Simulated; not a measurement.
# Sb2Be2Na2, r2SCAN: a self-consistent calculation at fixed positions

Program: an electronic-structure code (development build), plane waves with its own PAW datasets. The cell is strained, with displaced atoms. It was generated, and needn't be a real material.

## Input

Lengths are in Å, energies in eV and positions fractional. Keys for the starting density, mixing and convergence are left out.

```yaml
crystal:
  lattice:
    - [4.191239, -0.005829, 0.07282]
    - [-2.100668, 3.697239, -0.028072]
    - [0.163775, 0.021654, 9.364823]
  atoms:
    - { symbol: Sb, position: [0.435686, 0.719222, 0.227322] }
    - { symbol: Sb, position: [0.713297, 0.392229, 0.763595] }
    - { symbol: Be, position: [0.337405, 0.635419, 0.752454] }
    - { symbol: Be, position: [0.640782, 0.341835, 0.251958] }
    - { symbol: Na, position: [0.953352, 0.037949, 0.998562] }
    - { symbol: Na, position: [0.956713, 0.968109, 0.508093] }
kpoints:
  mp_grid: { grid: [5, 5, 2], shift: [0.0, 0.0, 0.5] }
magnetization:
  spin_polarized: false
scf:
  occupations: { method: cold, width: 0.1153 }
  lower_state_search: "off"
hamiltonian:
  pseudopotentials: { kind: paw }
  xc: r2scan
basis:
  ecutwfc: 500
```

## Result

- Free energy: -16162.6729 eV per cell, -2693.7788 eV per atom (its zero depends on the PAW datasets)
- Energy extrapolated to zero smearing: -16162.6713 eV per cell
- Valence electrons: 52
- k-points at the start of the run: 25
- Spin: not polarised

Electrons near each atom are the smooth valence density's integral over a sphere (radii in Å: Sb 1.40, Be 1.31, Na 1.40). The spheres may overlap, only waves up to 11 Å⁻¹ are summed, and the values aren't ionic charges.

| Atom | Electrons |
|---|---|
| Sb 1 | 13.35 |
| Sb 2 | 13.34 |
| Be 3 | 1.81 |
| Be 4 | 1.82 |
| Na 5 | 8.27 |
| Na 6 | 8.18 |

Long-wave Fourier components of the smooth valence density, as the integral over the cell of the density times exp(-iG·r), in electrons:

| h k l | d, Å | Re | Im |
|---|---|---|---|
| 0 0 1 | 9.361 | 3.24 | 0.60 |
| 0 0 2 | 4.680 | -10.2 | -1.90 |
| 0 1 0 | 3.694 | 2.80 | 3.42 |
| 1 -1 0 | 3.649 | 6.12 | 4.95 |
| 1 0 0 | 3.640 | 0.90 | 9.96 |
| 0 1 1 | 3.442 | 13.7 | -7.66 |
| 1 -1 1 | 3.432 | 15.5 | 1.86 |
| 0 1 -1 | 3.431 | -15.7 | 3.30 |
| 1 0 1 | 3.430 | -14.0 | 7.64 |
| 1 -1 -1 | 3.368 | -18.5 | 5.45 |
| 1 0 -1 | 3.356 | 10.8 | -6.72 |
| 0 0 3 | 3.120 | -6.05 | 0.68 |
| 1 0 2 | 2.920 | 20.5 | 0.00 |
| 1 -1 2 | 2.918 | 21.6 | 2.67 |

This state isn't known to be the ground state.
